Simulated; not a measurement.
# Co2Cr4N8, PBE: a self-consistent calculation at fixed positions

Program: an electronic-structure code (development build), plane waves with its own PAW datasets. The cell is a known structure type with other elements put in, then strained and with its atoms displaced. It was generated, and needn't be a real material.

## Input

Lengths are in Å, energies in eV and positions fractional. Keys for the starting density, mixing and convergence are left out.

```yaml
crystal:
  lattice:
    - [-0.022818, 4.075606, 4.124747]
    - [4.10157, -0.028815, 4.130744]
    - [4.167112, 4.147145, -0.094357]
  atoms:
    - { symbol: Co, position: [0.023611, 0.971408, 0.029751] }
    - { symbol: Co, position: [0.236204, 0.255302, 0.26233] }
    - { symbol: Cr, position: [0.617155, 0.60373, 0.631474] }
    - { symbol: Cr, position: [0.12745, 0.618263, 0.586554] }
    - { symbol: Cr, position: [0.650998, 0.625121, 0.114987] }
    - { symbol: Cr, position: [0.642074, 0.085371, 0.60953] }
    - { symbol: "N", position: [0.366273, 0.377865, 0.427431] }
    - { symbol: "N", position: [0.392963, 0.823352, 0.884083] }
    - { symbol: "N", position: [0.366159, 0.403098, 0.850777] }
    - { symbol: "N", position: [0.876708, 0.377945, 0.851161] }
    - { symbol: "N", position: [0.864227, 0.379452, 0.386378] }
    - { symbol: "N", position: [0.842908, 0.863117, 0.864811] }
    - { symbol: "N", position: [0.366234, 0.830881, 0.370992] }
    - { symbol: "N", position: [0.825122, 0.895934, 0.393944] }
kpoints:
  mp_grid: { grid: [4, 4, 4], shift: [0.0, 0.5, 0.0] }
magnetization:
  spin_polarized: false
scf:
  occupations: { method: fermi_dirac, width: 0.0109 }
  lower_state_search: "off"
hamiltonian:
  pseudopotentials: { kind: paw }
  xc: pbe
basis:
  ecutwfc: 420
```

## Result

- Free energy: -26832.6812 eV per cell, -1916.6201 eV per atom (its zero depends on the PAW datasets)
- Energy extrapolated to zero smearing: -26832.6784 eV per cell
- Valence electrons: 130
- k-points at the start of the run: 32
- Spin: not polarised

Electrons near each atom are the smooth valence density's integral over a sphere (radii in Å: Co 1.39, Cr 1.40, N 1.02). The spheres may overlap, only waves up to 11 Å⁻¹ are summed, and the values aren't ionic charges.

| Atom | Electrons |
|---|---|
| Co 1 | 17.34 |
| Co 2 | 17.12 |
| Cr 3 | 14.38 |
| Cr 4 | 14.77 |
| Cr 5 | 14.29 |
| Cr 6 | 14.70 |
| N 7 | 5.05 |
| N 8 | 4.92 |
| N 9 | 4.75 |
| N 10 | 4.79 |
| N 11 | 4.94 |
| N 12 | 4.89 |
| N 13 | 4.86 |
| N 14 | 5.12 |

Long-wave Fourier components of the smooth valence density, as its integral over the cell times exp(-iG·r), in electrons:

| h k l | d, Å | Re | Im |
|---|---|---|---|
| 0 0 1 | 4.879 | -7.00 | -0.64 |
| 0 1 0 | 4.778 | -4.55 | 7.10 |
| 1 0 0 | 4.768 | -0.35 | 2.35 |
| 1 1 1 | 4.734 | -0.60 | -7.61 |
| 1 1 0 | 4.173 | -0.91 | -0.08 |
| 0 1 1 | 4.145 | 0.58 | 1.18 |
| 1 0 1 | 4.125 | -2.09 | -5.25 |
| 1 0 -1 | 2.972 | 25.0 | 5.84 |
| 0 1 -1 | 2.970 | 23.7 | 7.31 |
| 1 1 2 | 2.938 | 22.8 | 3.95 |
| 1 2 1 | 2.910 | 26.1 | -7.39 |
| 1 -1 0 | 2.909 | 24.2 | 3.73 |
| 2 1 1 | 2.899 | 24.0 | -6.08 |
| 1 1 -1 | 2.546 | 21.4 | -24.8 |

This state isn't known to be the ground state.
